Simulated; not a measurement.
# Ge2O8Cd2Li4, a composed functional: a self-consistent calculation at fixed positions

Program: an electronic-structure code (development build), plane waves with its own PAW datasets. The cell is a known structure type with other elements put in, at an estimated volume, with no exact symmetry. It was generated, and needn't be a real material.

## Input

Lengths are in Å, energies in eV and positions fractional. Keys for the starting density, mixing and convergence are left out.

```yaml
crystal:
  lattice:
    - [6.53571163, -0.04537157, 0.08607819]
    - [-0.03737636, 5.25901641, -0.00975191]
    - [0.0665037, -0.00914578, 4.96203995]
  atoms:
    - { symbol: Ge, position: [0.506437, 0.211802, 0.003386] }
    - { symbol: Ge, position: [0.017527, 0.803359, 0.528575] }
    - { symbol: O, position: [0.49603, 0.22295, 0.361726] }
    - { symbol: O, position: [0.01014, 0.79813, 0.8781] }
    - { symbol: O, position: [0.319677, 0.334612, 0.897589] }
    - { symbol: O, position: [0.222248, 0.677955, 0.392924] }
    - { symbol: O, position: [0.705177, 0.303672, 0.892001] }
    - { symbol: O, position: [0.792023, 0.669147, 0.36358] }
    - { symbol: Cd, position: [0.029677, 0.165613, 0.015273] }
    - { symbol: Cd, position: [0.521426, 0.835908, 0.510424] }
    - { symbol: Li, position: [0.259271, 0.366495, 0.519102] }
    - { symbol: Li, position: [0.217172, 0.671024, 0.03315] }
    - { symbol: Li, position: [0.714649, 0.325251, 0.485063] }
    - { symbol: Li, position: [0.77541, 0.681443, 0.052379] }
    - { symbol: O, position: [0.983365, 0.175096, 0.438475] }
    - { symbol: O, position: [0.507509, 0.837926, 0.902932] }
kpoints:
  mp_grid: { grid: [3, 4, 4], shift: [0.0, 0.0, 0.5] }
magnetization:
  spin_polarized: false
scf:
  occupations: { method: gaussian, width: 0.0601 }
  lower_state_search: "off"
hamiltonian:
  pseudopotentials: { kind: paw }
  xc: { exchange: r2scan, correlation: pbesol }
basis:
  ecutwfc: 500
```

## Result

- Free energy: -30556.7241 eV per cell, -1909.7953 eV per atom (its zero depends on the PAW datasets)
- Energy extrapolated to zero smearing: -30556.7241 eV per cell
- Valence electrons: 128
- k-points at the start of the run: 24
- Spin: not polarised

Electrons near each atom are the smooth valence density's integral over a sphere (radii in Å: Ge 1.40, O 0.95, Cd 1.40, Li 1.40). The spheres may overlap, only waves up to 11 Å⁻¹ are summed, and the values aren't ionic charges.

| Atom | Electrons |
|---|---|
| Ge 1 | 16.90 |
| Ge 2 | 14.85 |
| O 3 | 5.87 |
| O 4 | 5.90 |
| O 5 | 6.10 |
| O 6 | 5.96 |
| O 7 | 6.10 |
| O 8 | 5.84 |
| Cd 9 | 18.92 |
| Cd 10 | 19.11 |
| Li 11 | 4.14 |
| Li 12 | 4.43 |
| Li 13 | 4.52 |
| Li 14 | 4.92 |
| O 15 | 5.68 |
| O 16 | 5.75 |

Long-wave Fourier components of the smooth valence density, as the integral over the cell of the density times exp(-iG·r), in electrons:

| h k l | d, Å | Re | Im |
|---|---|---|---|
| 1 0 0 | 6.534 | -1.72 | -1.17 |
| 0 1 0 | 5.259 | 17.6 | -0.67 |
| 0 0 1 | 4.961 | 0.62 | -0.02 |
| 1 -1 0 | 4.125 | 2.76 | -0.92 |
| 1 1 0 | 4.069 | 0.32 | 2.36 |
| 1 0 1 | 4.002 | 5.22 | -4.74 |
| 1 0 -1 | 3.901 | 3.17 | -1.23 |
| 0 1 -1 | 3.615 | 2.63 | -40.0 |
| 0 1 1 | 3.602 | -2.51 | -35.1 |
| 2 0 0 | 3.267 | 42.0 | -10.6 |
| 1 -1 1 | 3.202 | 9.20 | -5.00 |
| 1 1 1 | 3.168 | 3.18 | 2.32 |
| 1 -1 -1 | 3.142 | 9.48 | -3.81 |
| 1 1 -1 | 3.125 | 7.26 | -0.94 |

This state isn't known to be the ground state.
